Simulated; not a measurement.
# Ag5Tb, a composed functional: a self-consistent calculation at fixed positions

Program: an electronic-structure code (development build), plane waves with its own PAW datasets. The system is an isolated atom, molecule or cluster in a periodic box.

## Input

Lengths are in Å, energies in eV and positions fractional. Keys for the starting density, mixing and convergence are left out.

```yaml
crystal:
  lattice:
    - [13.802539, 0.0, 0.0]
    - [0.0, 12.098563, 0.0]
    - [0.0, 0.0, 13.707106]
  atoms:
    - { symbol: Ag, position: [0.449933788, 0.348455223, 0.697609797] }
    - { symbol: Ag, position: [0.699700571, 0.398783644, 0.551653794] }
    - { symbol: Ag, position: [0.463339419, 0.657406051, 0.518795174] }
    - { symbol: Tb, position: [0.494588421, 0.421953773, 0.50071589], spin: 6 }
    - { symbol: Ag, position: [0.300299429, 0.342593949, 0.450375666] }
    - { symbol: Ag, position: [0.547193421, 0.396390837, 0.302390203] }
kpoints:
  mp_grid: { grid: [1, 1, 1], shift: [0, 0, 0] }
magnetization:
  spin_polarized: true
scf:
  occupations: { method: fermi_dirac }
hamiltonian:
  pseudopotentials: { kind: paw }
  xc: { preset: r2scan0, exx: 0.098 }
basis:
  ecutwfc: 500
```

## Result

- Free energy: -47963.5937 eV per cell, -7993.9323 eV per atom (its zero depends on the PAW datasets)
- Valence electrons: 114
- k-points at the start of the run: 1
- Spin: collinear
- Total spin moment of the cell: about 8.0 μB

Electrons near each atom are the smooth valence density's integral over a sphere (radii in Å: Ag 1.40, Tb 1.40). The spheres may overlap, only waves up to 11 Å⁻¹ are summed, and the values aren't ionic charges. The spin moments are the program's own, from other spheres that don't overlap.

| Atom | Electrons | Spin moment, μB |
|---|---|---|
| Ag 1 | 17.91 | 0.14 |
| Ag 2 | 17.91 | 0.14 |
| Ag 3 | 17.96 | 0.04 |
| Tb 4 | 16.57 | 6.24 |
| Ag 5 | 17.91 | 0.14 |
| Ag 6 | 17.94 | 0.11 |

Long-wave Fourier components of the smooth valence density, as its integral over the cell times exp(-iG·r), in electrons:

| h k l | d, Å | Re | Im |
|---|---|---|---|
| 1 0 0 | 13.803 | -83.5 | -5.20 |
| 0 0 1 | 13.707 | -84.2 | 2.49 |
| 0 1 0 | 12.099 | -76.6 | -45.6 |
| 1 0 1 | 9.726 | 57.5 | 2.77 |
| 1 0 -1 | 9.726 | 57.3 | 7.05 |
| 1 1 0 | 9.098 | 54.3 | 23.5 |
| 1 -1 0 | 9.098 | 58.9 | -28.6 |
| 0 1 1 | 9.071 | 57.4 | 27.0 |
| 0 1 -1 | 9.071 | 56.1 | 25.2 |
| 1 1 1 | 7.580 | -39.2 | -8.58 |
| 1 1 -1 | 7.580 | -36.6 | -6.27 |
| 1 -1 1 | 7.580 | -39.3 | 8.12 |
| 1 -1 -1 | 7.580 | -41.6 | 13.1 |
| 2 0 0 | 6.901 | 32.7 | 9.41 |

This state isn't known to be the ground state.
